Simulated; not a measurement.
# Re3Pt, r2SCAN with spin-orbit coupling: a self-consistent calculation at fixed positions

Program: an electronic-structure code (development build), plane waves with its own PAW datasets. The cell is a known structure type with other elements put in, at an estimated volume. It was generated, and needn't be a real material.

## Input

Lengths are in Å, energies in eV and positions fractional. Keys for the starting density, mixing and convergence are left out.

```yaml
crystal:
  lattice:
    - [3.901592, 0.0, 0.0]
    - [0.0, 3.901592, 0.0]
    - [0.0, 0.0, 3.901592]
  atoms:
    - { symbol: Re, position: [0.0, 0.5, 0.5] }
    - { symbol: Re, position: [0.5, 0.0, 0.5] }
    - { symbol: Re, position: [0.5, 0.5, 0.0] }
    - { symbol: Pt, position: [0.0, 0.0, 0.0] }
kpoints:
  mp_grid: { grid: [5, 5, 5], shift: [0.0, 0.0, 0.0] }
magnetization:
  noncollinear: true
  spin_orbit: true
scf:
  occupations: { method: fermi_dirac, width: 0.0945 }
hamiltonian:
  pseudopotentials: { kind: paw_fr }
  xc: r2scan
basis:
  ecutwfc: 500
```

## Result

- Free energy: -45081.2851 eV per cell, -11270.3213 eV per atom (its zero depends on the PAW datasets)
- Energy extrapolated to zero smearing: -45081.2297 eV per cell
- Valence electrons: 63
- k-points at the start of the run: 10
- Spin: spinor wavefunctions, with every site's spin moment under 0.01 μB

Electrons near each atom are the smooth valence density's integral over a sphere (radii in Å: Re 1.40, Pt 1.40). The spheres may overlap, only waves up to 11 Å⁻¹ are summed, and the values aren't ionic charges.

| Atom | Electrons |
|---|---|
| Re 1 | 13.84 |
| Re 2 | 13.84 |
| Re 3 | 13.84 |
| Pt 4 | 17.41 |

Long-wave Fourier components of the smooth valence density, as its integral over the cell times exp(-iG·r), in electrons:

| h k l | d, Å | Re | Im |
|---|---|---|---|
| 0 0 1 | 3.902 | 2.82 | 0.00 |
| 0 1 0 | 3.902 | 2.82 | 0.00 |
| 1 0 0 | 3.902 | 2.82 | 0.00 |
| 0 1 1 | 2.759 | 2.52 | 0.00 |
| 0 1 -1 | 2.759 | 2.52 | 0.00 |
| 1 0 1 | 2.759 | 2.52 | 0.00 |
| 1 0 -1 | 2.759 | 2.52 | 0.00 |
| 1 1 0 | 2.759 | 2.52 | 0.00 |
| 1 -1 0 | 2.759 | 2.52 | 0.00 |
| 1 1 1 | 2.253 | 24.4 | 0.00 |
| 1 1 -1 | 2.253 | 24.4 | 0.00 |
| 1 -1 1 | 2.253 | 24.4 | 0.00 |
| 1 -1 -1 | 2.253 | 24.4 | 0.00 |
| 0 0 2 | 1.951 | 18.9 | 0.00 |

This state isn't known to be the ground state.
